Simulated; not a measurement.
# Ba2S6Ta2, a composed functional: a self-consistent calculation at fixed positions

Program: an electronic-structure code (development build), plane waves with its own PAW datasets. The cell is strained, with displaced atoms. It was generated, and needn't be a real material.

## Input

Lengths are in Å, energies in eV and positions fractional. Keys for the starting density, mixing and convergence are left out.

```yaml
crystal:
  lattice:
    - [6.868808, -0.018085, -0.007834]
    - [-3.450067, 5.947034, -0.003995]
    - [-0.006573, -0.007665, 5.745917]
  atoms:
    - { symbol: Ba, position: [0.342451, 0.68727, 0.761027] }
    - { symbol: Ba, position: [0.672934, 0.32245, 0.2464] }
    - { symbol: S, position: [0.174366, 0.343004, 0.261913] }
    - { symbol: S, position: [0.826314, 0.170296, 0.768282] }
    - { symbol: S, position: [0.670386, 0.827995, 0.242442] }
    - { symbol: S, position: [0.823865, 0.652111, 0.748272] }
    - { symbol: S, position: [0.154024, 0.825157, 0.252941] }
    - { symbol: S, position: [0.34003, 0.170234, 0.73751] }
    - { symbol: Ta, position: [0.011677, 0.990697, 0.98981] }
    - { symbol: Ta, position: [0.996893, 0.999613, 0.492457] }
kpoints:
  mp_grid: { grid: [3, 3, 3], shift: [0.5, 0.0, 0.0] }
magnetization:
  spin_polarized: false
scf:
  occupations: { method: fermi_dirac }
  lower_state_search: "off"
hamiltonian:
  pseudopotentials: { kind: paw }
  xc: { exchange: { pbe: 0.57, b88: 0.43 }, correlation: pbe }
basis:
  ecutwfc: 420
```

## Result

- Free energy: -37251.3417 eV per cell, -3725.1342 eV per atom (its zero depends on the PAW datasets)
- Energy extrapolated to zero smearing: -37251.3017 eV per cell
- Valence electrons: 82
- k-points at the start of the run: 14
- Spin: not polarised

Electrons near each atom are the smooth valence density's integral over a sphere (radii in Å: Ba 1.40, S 1.32, Ta 1.40). The spheres may overlap, only waves up to 11 Å⁻¹ are summed, and the values aren't ionic charges.

| Atom | Electrons |
|---|---|
| Ba 1 | 7.30 |
| Ba 2 | 7.31 |
| S 3 | 5.42 |
| S 4 | 5.41 |
| S 5 | 5.48 |
| S 6 | 5.44 |
| S 7 | 5.54 |
| S 8 | 5.47 |
| Ta 9 | 11.36 |
| Ta 10 | 11.37 |

Long-wave Fourier components of the smooth valence density, as its integral over the cell times exp(-iG·r), in electrons:

| h k l | d, Å | Re | Im |
|---|---|---|---|
| 1 -1 0 | 5.960 | 17.6 | -1.51 |
| 0 1 0 | 5.938 | 19.0 | 0.80 |
| 1 0 0 | 5.932 | 18.4 | 0.33 |
| 0 0 1 | 5.746 | 0.55 | 0.14 |
| 1 -1 -1 | 4.138 | 0.83 | -0.08 |
| 1 -1 1 | 4.135 | -2.44 | -0.79 |
| 0 1 -1 | 4.135 | 2.43 | 0.43 |
| 1 0 -1 | 4.134 | -2.38 | 1.09 |
| 0 1 1 | 4.124 | -2.21 | 1.41 |
| 1 0 1 | 4.120 | 1.96 | -0.85 |
| 1 -2 0 | 3.438 | 16.7 | -1.58 |
| 2 -1 0 | 3.434 | 16.8 | -2.13 |
| 1 1 0 | 3.422 | 16.8 | -0.07 |
| 2 -2 0 | 2.980 | 2.77 | -1.45 |

This state isn't known to be the ground state.
